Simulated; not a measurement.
# Ta5Sb4, PBE0: a self-consistent calculation at fixed positions

Program: an electronic-structure code (development build), plane waves with its own PAW datasets. The cell is strained, with displaced atoms. It was generated, and needn't be a real material.

## Input

Lengths are in Å, energies in eV and positions fractional. Keys for the starting density, mixing and convergence are left out.

```yaml
crystal:
  lattice:
    - [0.057772, -0.002182, 3.576352]
    - [5.089973, -5.231075, 1.874792]
    - [5.210661, 5.409534, -1.707866]
  atoms:
    - { symbol: Ta, position: [0.029017, 0.9866, 0.001729] }
    - { symbol: Ta, position: [0.31927, 0.066401, 0.693671] }
    - { symbol: Ta, position: [0.36093, 0.317585, 0.049527] }
    - { symbol: Ta, position: [0.709085, 0.938661, 0.31647] }
    - { symbol: Ta, position: [0.606309, 0.673553, 0.938308] }
    - { symbol: Sb, position: [0.09499, 0.235335, 0.35256] }
    - { symbol: Sb, position: [0.325242, 0.64956, 0.24749] }
    - { symbol: Sb, position: [0.915945, 0.751163, 0.649751] }
    - { symbol: Sb, position: [0.713088, 0.341604, 0.759432] }
kpoints:
  mp_grid: { grid: [3, 2, 1], shift: [0, 0, 0] }
magnetization:
  spin_polarized: false
scf:
  occupations: { method: fermi_dirac }
hamiltonian:
  pseudopotentials: { kind: paw }
  xc: pbe0
basis:
  ecutwfc: 420
```

## Result

The hybrid ran on the mesh above. Its free energy and density were then corrected to a 5×3×3 mesh, by adding the change that a PBE run showed between the two meshes.

- Free energy: -75605.2544 eV per cell, -8400.5838 eV per atom (its zero depends on the PAW datasets)
- Valence electrons: 125
- k-points at the start of the run: 4
- Spin: not polarised

Electrons near each atom are the smooth valence density's integral over a sphere (radii in Å: Ta 1.40, Sb 1.40). The spheres may overlap, only waves up to 11 Å⁻¹ are summed, and the values aren't ionic charges.

| Atom | Electrons |
|---|---|
| Ta 1 | 11.14 |
| Ta 2 | 11.15 |
| Ta 3 | 11.06 |
| Ta 4 | 11.13 |
| Ta 5 | 11.13 |
| Sb 6 | 13.26 |
| Sb 7 | 13.30 |
| Sb 8 | 13.24 |
| Sb 9 | 13.41 |

Long-wave Fourier components of the smooth valence density, as its integral over the cell times exp(-iG·r), in electrons:

| h k l | d, Å | Re | Im |
|---|---|---|---|
| 0 0 1 | 7.525 | 9.37 | 1.09 |
| 0 1 0 | 7.272 | 8.48 | -0.02 |
| 0 1 -1 | 5.317 | -8.12 | 0.71 |
| 0 1 1 | 5.146 | -4.74 | -0.82 |
| 0 0 2 | 3.762 | -17.9 | 2.57 |
| 0 2 0 | 3.636 | -18.4 | -1.70 |
| 1 1 0 | 3.411 | 1.89 | -2.13 |
| 1 1 -1 | 3.391 | 7.17 | -0.51 |
| 0 1 -2 | 3.387 | -3.79 | -0.01 |
| 1 0 0 | 3.386 | 1.40 | -1.78 |
| 1 0 -1 | 3.344 | 6.21 | -2.75 |
| 0 2 -1 | 3.317 | 11.8 | 3.67 |
| 0 1 2 | 3.298 | 10.7 | 0.49 |
| 0 2 1 | 3.233 | 0.26 | 0.46 |

This state isn't known to be the ground state.
